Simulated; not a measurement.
# Sn4Ca4O12, r2SCAN: a self-consistent calculation at fixed positions

Program: an electronic-structure code (development build), plane waves with its own PAW datasets. The cell is strained, with displaced atoms. It was generated, and needn't be a real material.

## Input

Lengths are in Å, energies in eV and positions fractional. Keys for the starting density, mixing and convergence are left out.

```yaml
crystal:
  lattice:
    - [2.471201, -4.842887, -0.016696]
    - [5.974592, 3.079401, -4.50176]
    - [3.556023, 1.857296, 4.651825]
  atoms:
    - { symbol: Sn, position: [0.031005, 0.151033, 0.32329] }
    - { symbol: Sn, position: [0.497981, 0.64377, 0.845908] }
    - { symbol: Sn, position: [0.014531, 0.843716, 0.72006] }
    - { symbol: Sn, position: [0.512604, 0.344064, 0.178753] }
    - { symbol: Ca, position: [0.016391, 0.366062, 0.781174] }
    - { symbol: Ca, position: [0.507471, 0.872767, 0.2086] }
    - { symbol: Ca, position: [0.973511, 0.616639, 0.264245] }
    - { symbol: Ca, position: [0.532092, 0.139928, 0.755832] }
    - { symbol: O, position: [0.824364, 0.767281, 0.952145] }
    - { symbol: O, position: [0.266067, 0.257566, 0.445418] }
    - { symbol: O, position: [0.837592, 0.381956, 0.333058] }
    - { symbol: O, position: [0.311409, 0.867083, 0.81796] }
    - { symbol: O, position: [0.910611, 0.065578, 0.622289] }
    - { symbol: O, position: [0.384479, 0.601797, 0.126385] }
    - { symbol: O, position: [0.705443, 0.722071, 0.528496] }
    - { symbol: O, position: [0.207187, 0.240986, 0.065702] }
    - { symbol: O, position: [0.669098, 0.122726, 0.159094] }
    - { symbol: O, position: [0.189082, 0.616771, 0.661442] }
    - { symbol: O, position: [0.616525, 0.380666, 0.863813] }
    - { symbol: O, position: [0.124859, 0.914173, 0.374313] }
kpoints:
  mp_grid: { grid: [4, 3, 3], shift: [0.0, 0.0, 0.5] }
magnetization:
  spin_polarized: false
scf:
  occupations: { method: fermi_dirac }
  lower_state_search: "off"
hamiltonian:
  pseudopotentials: { kind: paw }
  xc: r2scan
basis:
  ecutwfc: 500
```

## Result

- Free energy: -38275.3159 eV per cell, -1913.7658 eV per atom (its zero depends on the PAW datasets)
- Energy extrapolated to zero smearing: -38275.3159 eV per cell
- Valence electrons: 168
- k-points at the start of the run: 19
- Spin: not polarised

Electrons near each atom are the smooth valence density's integral over a sphere (radii in Å: Sn 1.40, Ca 1.40, O 0.95). The spheres may overlap, only waves up to 11 Å⁻¹ are summed, and the values aren't ionic charges.

| Atom | Electrons |
|---|---|
| Sn 1 | 13.48 |
| Sn 2 | 12.88 |
| Sn 3 | 13.65 |
| Sn 4 | 12.81 |
| Ca 5 | 8.62 |
| Ca 6 | 8.57 |
| Ca 7 | 8.70 |
| Ca 8 | 8.54 |
| O 9 | 5.88 |
| O 10 | 5.91 |
| O 11 | 5.79 |
| O 12 | 5.97 |
| O 13 | 5.87 |
| O 14 | 5.85 |
| O 15 | 5.63 |
| O 16 | 5.88 |
| O 17 | 5.78 |
| O 18 | 5.75 |
| O 19 | 5.80 |
| O 20 | 5.76 |

Long-wave Fourier components of the smooth valence density, as the integral over the cell of the density times exp(-iG·r), in electrons:

| h k l | d, Å | Re | Im |
|---|---|---|---|
| 0 1 0 | 8.030 | -0.56 | -1.09 |
| 0 0 1 | 6.097 | 6.22 | -0.87 |
| 1 0 0 | 5.437 | 2.30 | -2.30 |
| 0 1 1 | 5.167 | -33.9 | 2.44 |
| 0 1 -1 | 4.595 | 9.26 | 0.81 |
| 1 -1 0 | 4.503 | 11.4 | -2.51 |
| 1 1 0 | 4.501 | 11.7 | -1.08 |
| 1 0 -1 | 4.075 | -28.9 | 0.70 |
| 1 0 1 | 4.041 | -26.2 | 3.77 |
| 0 2 0 | 4.015 | -26.4 | -0.38 |
| 1 -1 -1 | 3.760 | -3.01 | 3.54 |
| 1 1 1 | 3.731 | -4.52 | 11.1 |
| 0 2 1 | 3.557 | -7.48 | 3.83 |
| 1 1 -1 | 3.520 | 8.31 | -3.92 |

This state isn't known to be the ground state.
